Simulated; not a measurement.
# Cs2Zr2Cu2Se6, r2SCAN: a self-consistent calculation at fixed positions

Program: an electronic-structure code (development build), plane waves with its own PAW datasets. The cell is strained, with displaced atoms. It was generated, and needn't be a real material.

## Input

Lengths are in Å, energies in eV and positions fractional. Keys for the starting density, mixing and convergence are left out.

```yaml
crystal:
  lattice:
    - [3.907418, -0.000357, -0.000204]
    - [1.954434, -7.932542, -7.9e-05]
    - [0.000535, 3.0e-05, -10.226545]
  atoms:
    - { symbol: Cs, position: [0.662135, 0.527974, 0.769534] }
    - { symbol: Cs, position: [0.295371, 0.468708, 0.235625] }
    - { symbol: Zr, position: [0.05622, 0.988499, 0.009613] }
    - { symbol: Zr, position: [0.022633, 0.004958, 0.50225] }
    - { symbol: Cu, position: [0.493546, 0.011912, 0.755686] }
    - { symbol: Cu, position: [0.520676, 0.919735, 0.244286] }
    - { symbol: Se, position: [0.382485, 0.202972, 0.946079] }
    - { symbol: Se, position: [0.674466, 0.762356, 0.452862] }
    - { symbol: Se, position: [0.560347, 0.786096, 0.079478] }
    - { symbol: Se, position: [0.401538, 0.202178, 0.553862] }
    - { symbol: Se, position: [0.119575, 0.876619, 0.74461] }
    - { symbol: Se, position: [0.929477, 0.106471, 0.247496] }
kpoints:
  mp_grid: { grid: [5, 3, 2], shift: [0.5, 0.0, 0.0] }
magnetization:
  spin_polarized: false
scf:
  occupations: { method: fermi_dirac }
  lower_state_search: "off"
hamiltonian:
  pseudopotentials: { kind: paw }
  xc: r2scan
basis:
  ecutwfc: 500
```

## Result

- Free energy: -65906.5542 eV per cell, -5492.2129 eV per atom (its zero depends on the PAW datasets)
- Energy extrapolated to zero smearing: -65906.5536 eV per cell
- Valence electrons: 176
- k-points at the start of the run: 16
- Spin: not polarised

Electrons near each atom are the smooth valence density's integral over a sphere (radii in Å: Cs 1.40, Zr 1.40, Cu 1.40, Se 1.40). The spheres may overlap, only waves up to 11 Å⁻¹ are summed, and the values aren't ionic charges.

| Atom | Electrons |
|---|---|
| Cs 1 | 6.70 |
| Cs 2 | 6.70 |
| Zr 3 | 10.12 |
| Zr 4 | 9.97 |
| Cu 5 | 19.06 |
| Cu 6 | 19.18 |
| Se 7 | 15.24 |
| Se 8 | 15.14 |
| Se 9 | 15.73 |
| Se 10 | 15.26 |
| Se 11 | 15.59 |
| Se 12 | 15.31 |

Long-wave Fourier components of the smooth valence density, as its integral over the cell times exp(-iG·r), in electrons:

| h k l | d, Å | Re | Im |
|---|---|---|---|
| 0 0 1 | 10.226 | 1.49 | -2.20 |
| 0 1 0 | 7.932 | 76.5 | 9.82 |
| 0 1 -1 | 6.268 | -7.18 | -2.35 |
| 0 1 1 | 6.268 | 9.89 | 0.92 |
| 0 0 2 | 5.113 | -14.9 | -6.24 |
| 0 1 -2 | 4.298 | -20.5 | -4.77 |
| 0 1 2 | 4.298 | -12.1 | -13.4 |
| 0 2 0 | 3.966 | 6.13 | 5.63 |
| 1 1 0 | 3.794 | -29.1 | -12.0 |
| 1 0 0 | 3.794 | -37.4 | -5.82 |
| 0 2 -1 | 3.698 | 1.33 | -2.13 |
| 0 2 1 | 3.698 | 5.71 | 10.7 |
| 1 1 1 | 3.557 | -9.61 | -6.56 |
| 1 1 -1 | 3.557 | 14.9 | -6.43 |

This state isn't known to be the ground state.
